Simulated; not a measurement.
# Ce4Pd4Pb2, a composed functional: a self-consistent calculation at fixed positions

Program: an electronic-structure code (development build), plane waves with its own PAW datasets. The cell is strained, with displaced atoms. It was generated, and needn't be a real material.

## Input

Lengths are in Å, energies in eV and positions fractional. Keys for the starting density, mixing and convergence are left out.

```yaml
crystal:
  lattice:
    - [7.942096, -0.057367, -0.043486]
    - [-0.057367, 7.988597, 0.038391]
    - [-0.021255, 0.018764, 3.872802]
  atoms:
    - { symbol: Ce, position: [0.181697, 0.675008, 0.501735] }
    - { symbol: Ce, position: [0.319836, 0.166338, 0.495312] }
    - { symbol: Ce, position: [0.810932, 0.326139, 0.49838] }
    - { symbol: Ce, position: [0.68654, 0.83676, 0.495716] }
    - { symbol: Pd, position: [0.367883, 0.875523, 0.975592] }
    - { symbol: Pd, position: [0.117582, 0.369605, 0.987384] }
    - { symbol: Pd, position: [0.617826, 0.114461, 0.003585] }
    - { symbol: Pd, position: [0.874687, 0.624211, 0.018578] }
    - { symbol: Pb, position: [0.010855, 0.988515, 0.011601] }
    - { symbol: Pb, position: [0.510379, 0.505565, 0.009614] }
kpoints:
  mp_grid: { grid: [3, 3, 5], shift: [0.0, 0.5, 0.5] }
magnetization:
  spin_polarized: false
scf:
  occupations: { method: fermi_dirac }
  lower_state_search: "off"
hamiltonian:
  pseudopotentials: { kind: paw }
  xc: { exchange: pbe, correlation: pbe }
basis:
  ecutwfc: 420
```

## Result

- Free energy: -78014.0363 eV per cell, -7801.4036 eV per atom (its zero depends on the PAW datasets)
- Energy extrapolated to zero smearing: -78013.5958 eV per cell
- Valence electrons: 148
- k-points at the start of the run: 23
- Spin: not polarised

Electrons near each atom are the smooth valence density's integral over a sphere (radii in Å: Ce 1.40, Pd 1.40, Pb 1.40). The spheres may overlap, only waves up to 11 Å⁻¹ are summed, and the values aren't ionic charges.

| Atom | Electrons |
|---|---|
| Ce 1 | 9.33 |
| Ce 2 | 9.33 |
| Ce 3 | 9.32 |
| Ce 4 | 9.33 |
| Pd 5 | 17.36 |
| Pd 6 | 17.28 |
| Pd 7 | 17.35 |
| Pd 8 | 17.32 |
| Pb 9 | 12.10 |
| Pb 10 | 12.08 |

Long-wave Fourier components of the smooth valence density, as its integral over the cell times exp(-iG·r), in electrons:

| h k l | d, Å | Re | Im |
|---|---|---|---|
| 0 1 0 | 7.988 | 2.22 | 1.61 |
| 1 0 0 | 7.941 | 0.30 | -0.16 |
| 1 -1 0 | 5.672 | -16.5 | -2.97 |
| 1 1 0 | 5.592 | -16.1 | -1.82 |
| 0 2 0 | 3.994 | 5.97 | 0.99 |
| 2 0 0 | 3.971 | 2.08 | -2.57 |
| 0 0 1 | 3.873 | 47.6 | -0.34 |
| 1 -2 0 | 3.589 | -21.0 | -1.09 |
| 2 -1 0 | 3.576 | 20.4 | 0.76 |
| 1 2 0 | 3.548 | 16.2 | 4.92 |
| 2 1 0 | 3.535 | -22.6 | -2.32 |
| 0 1 1 | 3.498 | 0.39 | 2.34 |
| 1 0 -1 | 3.496 | -2.98 | 0.89 |
| 0 1 -1 | 3.472 | 0.06 | -0.25 |

This state isn't known to be the ground state.
